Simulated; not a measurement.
# Te6Rb2Hf2Ag2, LDA: a self-consistent calculation at fixed positions

Program: an electronic-structure code (development build), plane waves with its own PAW datasets. The cell is disordered. It was generated, and needn't be a real material.

## Input

Lengths are in Å, energies in eV and positions fractional. Keys for the starting density, mixing and convergence are left out.

```yaml
crystal:
  lattice:
    - [7.005919, -1.003531, 0.619642]
    - [-0.461834, 7.112042, 0.383065]
    - [1.29561, -0.401206, 7.925502]
  atoms:
    - { symbol: Te, position: [0.136726, 0.083249, 0.199626] }
    - { symbol: Te, position: [0.644273, 0.287972, 0.175517] }
    - { symbol: Rb, position: [0.985636, 0.758311, 0.826122] }
    - { symbol: Rb, position: [0.911708, 0.324666, 0.538102] }
    - { symbol: Te, position: [0.481448, 0.625399, 0.282768] }
    - { symbol: Te, position: [0.494295, 0.185147, 0.871029] }
    - { symbol: Hf, position: [0.334965, 0.10078, 0.508146] }
    - { symbol: Hf, position: [0.650009, 0.836395, 0.57368] }
    - { symbol: Te, position: [0.330875, 0.474684, 0.712996] }
    - { symbol: Te, position: [0.992035, 0.222787, 0.927156] }
    - { symbol: Ag, position: [0.410158, 0.770938, 0.967159] }
    - { symbol: Ag, position: [0.922479, 0.680755, 0.254079] }
kpoints:
  mp_grid: { grid: [3, 3, 3], shift: [0.0, 0.0, 0.0] }
magnetization:
  spin_polarized: false
scf:
  occupations: { method: fermi_dirac, width: 0.0613 }
  lower_state_search: "off"
hamiltonian:
  pseudopotentials: { kind: paw }
  xc: lda
basis:
  ecutwfc: 420
```

## Result

- Free energy: -93170.2460 eV per cell, -7764.1872 eV per atom (its zero depends on the PAW datasets)
- Energy extrapolated to zero smearing: -93170.1846 eV per cell
- Valence electrons: 204
- k-points at the start of the run: 14
- Spin: not polarised

Electrons near each atom are the smooth valence density's integral over a sphere (radii in Å: Te 1.40, Rb 1.40, Hf 1.40, Ag 1.40). The spheres may overlap, only waves up to 11 Å⁻¹ are summed, and the values aren't ionic charges.

| Atom | Electrons |
|---|---|
| Te 1 | 14.07 |
| Te 2 | 14.10 |
| Rb 3 | 7.48 |
| Rb 4 | 7.50 |
| Te 5 | 14.03 |
| Te 6 | 14.06 |
| Hf 7 | 23.67 |
| Hf 8 | 23.68 |
| Te 9 | 14.14 |
| Te 10 | 14.14 |
| Ag 11 | 17.94 |
| Ag 12 | 17.92 |

Long-wave Fourier components of the smooth valence density, as its integral over the cell times exp(-iG·r), in electrons:

| h k l | d, Å | Re | Im |
|---|---|---|---|
| 0 0 1 | 7.773 | -4.86 | -3.38 |
| 0 1 0 | 6.986 | 16.3 | -0.01 |
| 1 0 0 | 6.730 | -31.9 | -11.2 |
| 1 0 1 | 5.887 | 23.8 | -19.2 |
| 1 -1 0 | 5.434 | 13.8 | -1.65 |
| 0 1 1 | 5.318 | -2.90 | -2.45 |
| 0 1 -1 | 5.082 | -17.3 | -14.6 |
| 1 -1 1 | 4.861 | -50.5 | -3.65 |
| 1 0 -1 | 4.545 | 1.96 | 10.5 |
| 1 1 0 | 4.416 | -21.3 | -18.8 |
| 1 1 1 | 4.212 | 26.9 | -17.5 |
| 1 -1 -1 | 4.134 | 11.6 | 9.50 |
| 0 0 2 | 3.887 | 2.15 | -5.26 |
| 1 0 2 | 3.814 | -6.74 | -1.79 |

This state isn't known to be the ground state.
